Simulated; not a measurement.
# Co2LuB2, r2SCAN: a self-consistent calculation at fixed positions

Program: an electronic-structure code (development build), plane waves with its own PAW datasets. The cell is a known structure type with other elements put in, then strained and with its atoms displaced. It was generated, and needn't be a real material.

## Input

Lengths are in Å, energies in eV and positions fractional. Keys for the starting density, mixing and convergence are left out.

```yaml
crystal:
  lattice:
    - [0.032469, 3.433469, -0.068029]
    - [3.57175, 0.032469, 0.01925]
    - [1.77656, 1.82326, -4.675586]
  atoms:
    - { symbol: Co, position: [0.755211, 0.254951, 0.499246] }
    - { symbol: Co, position: [0.26755, 0.745075, 0.486868] }
    - { symbol: Lu, position: [0.980066, 0.993547, 0.99855] }
    - { symbol: B, position: [0.366557, 0.36784, 0.24841] }
    - { symbol: B, position: [0.639363, 0.640561, 0.749436] }
kpoints:
  mp_grid: { grid: [6, 5, 4], shift: [0.0, 0.0, 0.5] }
magnetization:
  spin_polarized: false
scf:
  occupations: { method: gaussian, width: 0.0114 }
  lower_state_search: "off"
hamiltonian:
  pseudopotentials: { kind: paw }
  xc: r2scan
basis:
  ecutwfc: 500
```

## Result

- Free energy: -25322.1355 eV per cell, -5064.4271 eV per atom (its zero depends on the PAW datasets)
- Energy extrapolated to zero smearing: -25322.1353 eV per cell
- Valence electrons: 65
- k-points at the start of the run: 60
- Spin: not polarised

Electrons near each atom are the smooth valence density's integral over a sphere (radii in Å: Co 1.39, Lu 1.40, B 1.15). The spheres may overlap, only waves up to 11 Å⁻¹ are summed, and the values aren't ionic charges.

| Atom | Electrons |
|---|---|
| Co 1 | 17.37 |
| Co 2 | 17.37 |
| Lu 3 | 22.97 |
| B 4 | 2.92 |
| B 5 | 2.86 |

Long-wave Fourier components of the smooth valence density, as its integral over the cell times exp(-iG·r), in electrons:

| h k l | d, Å | Re | Im |
|---|---|---|---|
| 0 0 1 | 4.648 | -8.85 | -1.11 |
| 0 1 0 | 3.346 | 15.3 | 0.80 |
| 0 1 1 | 3.321 | 17.6 | 1.04 |
| 1 0 1 | 3.261 | 15.5 | 2.46 |
| 1 0 0 | 3.178 | 14.7 | 2.35 |
| 1 1 1 | 2.498 | -5.73 | 3.21 |
| 1 -1 0 | 2.451 | -5.44 | 2.89 |
| 0 1 -1 | 2.354 | 15.7 | 0.42 |
| 1 0 2 | 2.346 | 16.3 | 2.09 |
| 0 1 2 | 2.327 | 13.1 | 0.63 |
| 0 0 2 | 2.324 | 34.0 | 2.12 |
| 1 0 -1 | 2.256 | 16.7 | 1.41 |
| 1 1 2 | 2.220 | 34.6 | 2.84 |
| 1 -1 1 | 2.201 | 34.3 | 0.70 |

This state isn't known to be the ground state.
